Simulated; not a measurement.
# CuP, PBE +U with spin-orbit coupling: a self-consistent calculation at fixed positions

Program: an electronic-structure code (development build), plane waves with its own PAW datasets. The cell is a known structure type with other elements put in, at an estimated volume. It was generated, and needn't be a real material.

## Input

Lengths are in Å, energies in eV and positions fractional. Keys for the starting density, mixing and convergence are left out.

```yaml
crystal:
  lattice:
    - [0.0, 2.46944043, 2.46944043]
    - [2.46944043, 0.0, 2.46944043]
    - [2.46944043, 2.46944043, 0.0]
  atoms:
    - { symbol: Cu, position: [0.0, 0.0, 0.0] }
    - { symbol: P, position: [0.5, 0.5, 0.5] }
kpoints:
  mp_grid: { grid: [6, 6, 6], shift: [0.0, 0.0, 0.0] }
magnetization:
  noncollinear: true
  spin_orbit: true
scf:
  occupations: { method: fermi_dirac }
hamiltonian:
  pseudopotentials: { kind: paw_fr }
  xc: pbe
  hubbard:
    projectors: all-electron-ortho-atomic
    sites: [{ species: Cu, l: d, u_eff: 4.49 }]
basis:
  ecutwfc: 420
```

## Result

- Free energy: -7380.0844 eV per cell, -3690.0422 eV per atom (its zero depends on the PAW datasets)
- Energy extrapolated to zero smearing: -7380.0664 eV per cell
- Valence electrons: 24
- k-points at the start of the run: 16
- Spin: spinor wavefunctions, with every site's spin moment under 0.01 μB

Electrons near each atom are the smooth valence density's integral over a sphere (radii in Å: Cu 1.40, P 1.39). The spheres may overlap, only waves up to 11 Å⁻¹ are summed, and the values aren't ionic charges.

| Atom | Electrons |
|---|---|
| Cu 1 | 18.62 |
| P 2 | 4.48 |

Eigenvalues of the Hubbard occupation matrices (spin and orbital together):

- Cu 1 3d: 0.94 0.94 0.94 0.94 0.99 0.99 0.99 0.99 0.99 0.99

Long-wave Fourier components of the smooth valence density, as its integral over the cell times exp(-iG·r), in electrons:

| h k l | d, Å | Re | Im |
|---|---|---|---|
| 0 0 1 | 2.852 | 12.7 | 0.00 |
| 0 1 0 | 2.852 | 12.7 | 0.00 |
| 1 0 0 | 2.852 | 12.7 | 0.00 |
| 1 1 1 | 2.852 | 12.7 | 0.00 |
| 0 1 1 | 2.469 | 14.1 | 0.00 |
| 1 0 1 | 2.469 | 14.1 | 0.00 |
| 1 1 0 | 2.469 | 14.1 | 0.00 |
| 1 2 1 | 1.746 | 10.1 | 0.00 |
| 2 1 1 | 1.746 | 10.1 | 0.00 |
| 0 1 -1 | 1.746 | 10.1 | 0.00 |
| 1 0 -1 | 1.746 | 10.1 | 0.00 |
| 1 1 2 | 1.746 | 10.1 | 0.00 |
| 1 -1 0 | 1.746 | 10.1 | 0.00 |
| 0 1 2 | 1.489 | 8.71 | 0.00 |

This state isn't known to be the ground state.
